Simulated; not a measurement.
# SNd, PBE: a self-consistent calculation at fixed positions

Program: an electronic-structure code (development build), plane waves with its own PAW datasets. The cell is a known structure type with other elements put in, then strained and with its atoms displaced. It was generated, and needn't be a real material.

## Input

Lengths are in Å, energies in eV and positions fractional. Keys for the starting density, mixing and convergence are left out.

```yaml
crystal:
  lattice:
    - [0.010932, 3.04355, 3.049137]
    - [2.903117, 0.163652, 2.896417]
    - [3.059149, 3.046863, 0.00762]
  atoms:
    - { symbol: S, position: [0.499963, 0.560353, 0.499842] }
    - { symbol: Nd, position: [0.078589, 0.948268, 0.953972] }
kpoints:
  mp_grid: { grid: [5, 6, 5], shift: [0.5, 0.0, 0.5] }
magnetization:
  spin_polarized: false
scf:
  occupations: { method: fermi_dirac }
  lower_state_search: "off"
hamiltonian:
  pseudopotentials: { kind: paw }
  xc: pbe
basis:
  ecutwfc: 420
```

## Result

- Free energy: -8235.1219 eV per cell, -4117.5610 eV per atom (its zero depends on the PAW datasets)
- Energy extrapolated to zero smearing: -8234.8173 eV per cell
- Valence electrons: 20
- k-points at the start of the run: 76
- Spin: not polarised

Electrons near each atom are the smooth valence density's integral over a sphere (radii in Å: S 1.32, Nd 1.40). The spheres may overlap, only waves up to 11 Å⁻¹ are summed, and the values aren't ionic charges.

| Atom | Electrons |
|---|---|
| S 1 | 5.42 |
| Nd 2 | 11.58 |

Long-wave Fourier components of the smooth valence density, as its integral over the cell times exp(-iG·r), in electrons:

| h k l | d, Å | Re | Im |
|---|---|---|---|
| 1 1 1 | 3.496 | 4.63 | 2.20 |
| 0 0 1 | 3.483 | 4.10 | 2.25 |
| 1 0 0 | 3.478 | 3.49 | -3.71 |
| 0 1 0 | 3.247 | 4.05 | 3.47 |
| 0 1 1 | 2.969 | 7.69 | 2.75 |
| 1 1 0 | 2.963 | 8.81 | -2.05 |
| 1 0 1 | 2.956 | 8.92 | -1.31 |
| 1 1 2 | 2.159 | 4.52 | 1.10 |
| 2 1 1 | 2.154 | 4.62 | -1.81 |
| 1 0 -1 | 2.153 | 3.78 | -2.66 |
| 1 2 1 | 2.046 | 3.68 | 0.84 |
| 1 -1 0 | 2.037 | 3.08 | -2.11 |
| 0 1 -1 | 2.036 | 4.19 | -0.21 |
| 0 1 2 | 1.835 | 1.23 | 2.16 |

This state isn't known to be the ground state.
